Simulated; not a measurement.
# Mo2As4, r2SCAN +U with spin-orbit coupling: a self-consistent calculation at fixed positions

Program: an electronic-structure code (development build), plane waves with its own PAW datasets. The cell is strained, with displaced atoms. It was generated, and needn't be a real material.

## Input

Lengths are in Å, energies in eV and positions fractional. Keys for the starting density, mixing and convergence are left out.

```yaml
crystal:
  lattice:
    - [-0.008848, 3.306678, -0.026963]
    - [4.602, -1.665495, -0.015299]
    - [-0.722894, 1.710317, -6.611218]
  atoms:
    - { symbol: Mo, position: [0.877227, 0.398034, 0.687582], spin: 2, spin_axis: [-0.10527, 0.24906, -0.96275] }
    - { symbol: Mo, position: [0.186475, 0.606554, 0.296484], spin: 2, spin_axis: [-0.10527, 0.24906, -0.96275] }
    - { symbol: As, position: [0.15911, 0.259856, 0.966732] }
    - { symbol: As, position: [0.84919, 0.741333, 0.037381] }
    - { symbol: As, position: [0.591235, 0.776606, 0.619174] }
    - { symbol: As, position: [0.431773, 0.20768, 0.387329] }
kpoints:
  mp_grid: { grid: [6, 4, 3], shift: [0.5, 0.0, 0.5] }
magnetization:
  noncollinear: true
  spin_orbit: true
scf:
  occupations: { method: fermi_dirac }
hamiltonian:
  pseudopotentials: { kind: paw_fr }
  xc: r2scan
  hubbard:
    projectors: all-electron-ortho-atomic
    sites: [{ species: Mo, l: d, u_eff: 2.34 }]
basis:
  ecutwfc: 500
```

## Result

- Free energy: -29365.5521 eV per cell, -4894.2587 eV per atom (its zero depends on the PAW datasets)
- Energy extrapolated to zero smearing: -29365.5213 eV per cell
- Valence electrons: 88
- k-points at the start of the run: 72
- Spin: spinor wavefunctions, with every site's spin moment under 0.01 μB

Electrons near each atom are the smooth valence density's integral over a sphere (radii in Å: Mo 1.40, As 1.40). The spheres may overlap, only waves up to 11 Å⁻¹ are summed, and the values aren't ionic charges.

| Atom | Electrons |
|---|---|
| Mo 1 | 12.92 |
| Mo 2 | 12.92 |
| As 3 | 14.29 |
| As 4 | 14.37 |
| As 5 | 14.34 |
| As 6 | 14.29 |

Eigenvalues of the Hubbard occupation matrices (spin and orbital together):

- Mo 1 4d: 0.45 0.45 0.52 0.52 0.54 0.54 0.60 0.60 0.62 0.62
- Mo 2 4d: 0.45 0.46 0.52 0.53 0.54 0.54 0.60 0.60 0.63 0.63

Long-wave Fourier components of the smooth valence density, as the integral over the cell of the density times exp(-iG·r), in electrons:

| h k l | d, Å | Re | Im |
|---|---|---|---|
| 0 0 1 | 6.601 | -1.96 | -0.35 |
| 0 1 0 | 4.574 | -13.0 | 0.52 |
| 0 1 -1 | 3.953 | -1.03 | 1.13 |
| 0 1 1 | 3.592 | 0.81 | -0.03 |
| 0 0 2 | 3.301 | 8.50 | -1.93 |
| 1 -1 1 | 3.064 | 5.54 | 0.67 |
| 1 0 0 | 3.036 | 2.34 | -0.79 |
| 1 0 1 | 3.011 | 6.54 | 1.07 |
| 1 -1 0 | 2.996 | 7.05 | 1.68 |
| 0 1 -2 | 2.816 | -13.1 | -3.53 |
| 1 -1 2 | 2.604 | 33.0 | -3.90 |
| 1 0 -1 | 2.561 | 31.3 | -2.90 |
| 0 1 2 | 2.556 | 27.5 | 0.22 |
| 1 0 2 | 2.515 | 22.8 | -1.63 |

This state isn't known to be the ground state.
